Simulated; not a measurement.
# TiHo, PBE +U: a self-consistent calculation at fixed positions

Program: an electronic-structure code (development build), plane waves with its own PAW datasets. The cell is a known structure type with other elements put in, at an estimated volume. It was generated, and needn't be a real material.

## Input

Lengths are in Å, energies in eV and positions fractional. Keys for the starting density, mixing and convergence are left out.

```yaml
crystal:
  lattice:
    - [3.48566796, 0.0, 0.0]
    - [0.0, 3.48566796, 0.0]
    - [0.0, 0.0, 3.48566796]
  atoms:
    - { symbol: Ti, position: [0.0, 0.0, 0.0] }
    - { symbol: Ho, position: [0.5, 0.5, 0.5] }
kpoints:
  mp_grid: { grid: [5, 5, 5], shift: [0.0, 0.0, 0.0] }
magnetization:
  spin_polarized: true
scf:
  occupations: { method: fermi_dirac }
hamiltonian:
  pseudopotentials: { kind: paw }
  xc: pbe
  hubbard:
    projectors: all-electron-ortho-atomic
    sites: [{ species: Ti, l: d, u_eff: 1.12 }]
basis:
  ecutwfc: 420
```

## Result

- Free energy: -13817.1026 eV per cell, -6908.5513 eV per atom (its zero depends on the PAW datasets)
- Energy extrapolated to zero smearing: -13817.0218 eV per cell
- Valence electrons: 33
- k-points at the start of the run: 63 (the crystal's symmetry wasn't imposed)
- Spin: collinear
- Total spin moment of the cell: about 2.3 μB

Electrons near each atom are the smooth valence density's integral over a sphere (radii in Å: Ti 1.40, Ho 1.40). The spheres may overlap, only waves up to 11 Å⁻¹ are summed, and the values aren't ionic charges. The spin moments are the program's own, from other spheres that don't overlap.

| Atom | Electrons | Spin moment, μB |
|---|---|---|
| Ti 1 | 10.83 | -1.01 |
| Ho 2 | 19.12 | 3.58 |

Eigenvalues of the Hubbard occupation matrices (spin up; spin down):

- Ti 1 3d: 0.07 0.08 0.08 0.29 0.29; 0.32 0.32 0.39 0.39 0.56

Long-wave Fourier components of the smooth valence density, as its integral over the cell times exp(-iG·r), in electrons:

| h k l | d, Å | Re | Im |
|---|---|---|---|
| 0 0 1 | 3.486 | -6.71 | 0.00 |
| 0 1 0 | 3.486 | -6.71 | 0.00 |
| 1 0 0 | 3.486 | -6.71 | 0.00 |
| 0 1 1 | 2.465 | 17.6 | 0.00 |
| 0 1 -1 | 2.465 | 17.6 | 0.00 |
| 1 0 1 | 2.465 | 17.6 | 0.00 |
| 1 0 -1 | 2.465 | 17.6 | 0.00 |
| 1 1 0 | 2.465 | 17.6 | 0.00 |
| 1 -1 0 | 2.465 | 17.6 | 0.00 |
| 1 1 1 | 2.013 | -4.56 | 0.00 |
| 1 1 -1 | 2.013 | -4.55 | 0.00 |
| 1 -1 1 | 2.013 | -4.55 | 0.00 |
| 1 -1 -1 | 2.013 | -4.55 | 0.00 |
| 0 0 2 | 1.743 | 11.8 | 0.00 |

This state isn't known to be the ground state. An open f shell has many self-consistent states, and a run often ends in a higher one.
